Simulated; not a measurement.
# O2La3N6, PBE: a self-consistent calculation at fixed positions

Program: an electronic-structure code (development build), plane waves with its own PAW datasets. The cell is a known structure type with other elements put in, then strained and with its atoms displaced. It was generated, and needn't be a real material.

## Input

Lengths are in Å, energies in eV and positions fractional. Keys for the starting density, mixing and convergence are left out.

```yaml
crystal:
  lattice:
    - [0.007764, 3.881135, -0.082366]
    - [3.921891, 0.007764, 0.01819]
    - [1.919788, 2.14839, -9.570013]
  atoms:
    - { symbol: O, position: [0.417222, 0.350857, 0.211705] }
    - { symbol: O, position: [0.569705, 0.62322, 0.771793] }
    - { symbol: La, position: [0.977213, 0.98474, 0.007448] }
    - { symbol: La, position: [0.783498, 0.870176, 0.342199] }
    - { symbol: La, position: [0.18658, 0.161547, 0.644417] }
    - { symbol: "N", position: [0.32912, 0.292581, 0.395705] }
    - { symbol: "N", position: [0.718687, 0.724997, 0.601946] }
    - { symbol: "N", position: [0.908116, 0.442863, 0.159424] }
    - { symbol: "N", position: [0.420243, 0.921606, 0.171285] }
    - { symbol: "N", position: [0.099832, 0.607805, 0.827716] }
    - { symbol: "N", position: [0.604999, 0.073441, 0.831442] }
kpoints:
  mp_grid: { grid: [5, 5, 2], shift: [0.0, 0.5, 0.0] }
magnetization:
  spin_polarized: false
scf:
  occupations: { method: fermi_dirac }
  lower_state_search: "off"
hamiltonian:
  pseudopotentials: { kind: paw }
  xc: pbe
basis:
  ecutwfc: 420
```

## Result

- Free energy: -22180.7563 eV per cell, -2016.4324 eV per atom (its zero depends on the PAW datasets)
- Energy extrapolated to zero smearing: -22180.6576 eV per cell
- Valence electrons: 75
- k-points at the start of the run: 26
- Spin: not polarised

Electrons near each atom are the smooth valence density's integral over a sphere (radii in Å: O 0.95, La 1.40, N 1.02). The spheres may overlap, only waves up to 11 Å⁻¹ are summed, and the values aren't ionic charges.

| Atom | Electrons |
|---|---|
| O 1 | 5.38 |
| O 2 | 5.42 |
| La 3 | 8.46 |
| La 4 | 8.33 |
| La 5 | 8.29 |
| N 6 | 4.66 |
| N 7 | 4.69 |
| N 8 | 4.64 |
| N 9 | 4.67 |
| N 10 | 4.58 |
| N 11 | 4.53 |

Long-wave Fourier components of the smooth valence density, as its integral over the cell times exp(-iG·r), in electrons:

| h k l | d, Å | Re | Im |
|---|---|---|---|
| 0 0 1 | 9.531 | 2.40 | -0.74 |
| 0 0 2 | 4.766 | -13.5 | -2.27 |
| 0 1 0 | 3.849 | 5.19 | 0.64 |
| 0 1 1 | 3.834 | -2.52 | 0.03 |
| 1 0 1 | 3.833 | 4.63 | 2.02 |
| 1 0 0 | 3.769 | -1.99 | 1.55 |
| 1 0 2 | 3.375 | 7.61 | -1.47 |
| 0 1 -1 | 3.352 | 6.46 | 1.88 |
| 0 1 2 | 3.323 | 4.55 | 0.39 |
| 1 0 -1 | 3.249 | 4.44 | -0.58 |
| 0 0 3 | 3.177 | -3.30 | -0.91 |
| 1 0 3 | 2.779 | 8.24 | 1.96 |
| 1 1 1 | 2.764 | 11.7 | 2.45 |
| 1 -1 0 | 2.752 | 10.9 | 0.28 |

This state isn't known to be the ground state.
